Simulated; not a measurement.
# Ge2Ho4, PBE +U: a self-consistent calculation at fixed positions

Program: an electronic-structure code (development build), plane waves with its own PAW datasets. The cell is a known structure type with other elements put in, at an estimated volume. It was generated, and needn't be a real material.

## Input

Lengths are in Å, energies in eV and positions fractional. Keys for the starting density, mixing and convergence are left out.

```yaml
crystal:
  lattice:
    - [2.78321471, 4.82066702, 0.0]
    - [-2.78321471, 4.82066702, 0.0]
    - [0.0, 0.0, 7.24838659]
  atoms:
    - { symbol: Ge, position: [0.3333, 0.3334, 0.276], spin: 0.0 }
    - { symbol: Ge, position: [0.6666, 0.6667, 0.776], spin: 0.0 }
    - { symbol: Ho, position: [0.0, 0.0, 0.028], spin: 4.0 }
    - { symbol: Ho, position: [0.0, 0.0, 0.528], spin: -4.0 }
    - { symbol: Ho, position: [0.3333, 0.3334, 0.796], spin: 4.0 }
    - { symbol: Ho, position: [0.6666, 0.6667, 0.296], spin: -4.0 }
kpoints:
  mp_grid: { grid: [4, 4, 3], shift: [0.0, 0.0, 0.5] }
magnetization:
  spin_polarized: true
scf:
  occupations: { method: fermi_dirac }
hamiltonian:
  pseudopotentials: { kind: paw }
  xc: pbe
  hubbard:
    projectors: all-electron-ortho-atomic
    sites: [{ species: Ho, l: f, u_eff: 4.27 }]
basis:
  ecutwfc: 420
```

## Result

- Free energy: -53867.7831 eV per cell, -8977.9639 eV per atom (its zero depends on the PAW datasets)
- Energy extrapolated to zero smearing: -53867.7177 eV per cell
- Valence electrons: 112
- k-points at the start of the run: 26
- Spin: collinear
- Total spin moment of the cell: about 0.0 μB

Electrons near each atom are the smooth valence density's integral over a sphere (radii in Å: Ge 1.40, Ho 1.40). The spheres may overlap, only waves up to 11 Å⁻¹ are summed, and the values aren't ionic charges. The spin moments are the program's own, from other spheres that don't overlap.

| Atom | Electrons | Spin moment, μB |
|---|---|---|
| Ge 1 | 12.71 | 0.01 |
| Ge 2 | 12.71 | -0.01 |
| Ho 3 | 18.94 | 3.10 |
| Ho 4 | 18.94 | -3.10 |
| Ho 5 | 18.90 | 3.18 |
| Ho 6 | 18.90 | -3.19 |

Long-wave Fourier components of the smooth valence density, as its integral over the cell times exp(-iG·r), in electrons:

| h k l | d, Å | Re | Im |
|---|---|---|---|
| 0 1 0 | 4.821 | 5.20 | 0.01 |
| 1 0 0 | 4.821 | 5.20 | -0.01 |
| 1 1 0 | 4.821 | 5.21 | 0.00 |
| 0 1 1 | 4.014 | 7.29 | -4.72 |
| 0 1 -1 | 4.014 | -7.29 | -4.71 |
| 1 0 1 | 4.014 | 7.29 | -4.71 |
| 1 0 -1 | 4.014 | -7.29 | -4.71 |
| 1 1 1 | 4.014 | -7.29 | 4.71 |
| 1 1 -1 | 4.014 | 7.29 | 4.72 |
| 0 0 2 | 3.624 | -17.3 | 13.0 |
| 0 1 2 | 2.897 | 45.1 | -19.5 |
| 0 1 -2 | 2.897 | 45.1 | 19.5 |
| 1 0 2 | 2.897 | 45.1 | -19.5 |
| 1 0 -2 | 2.897 | 45.1 | 19.5 |

This state isn't known to be the ground state. An open f shell has many self-consistent states, and a run often ends in a higher one.
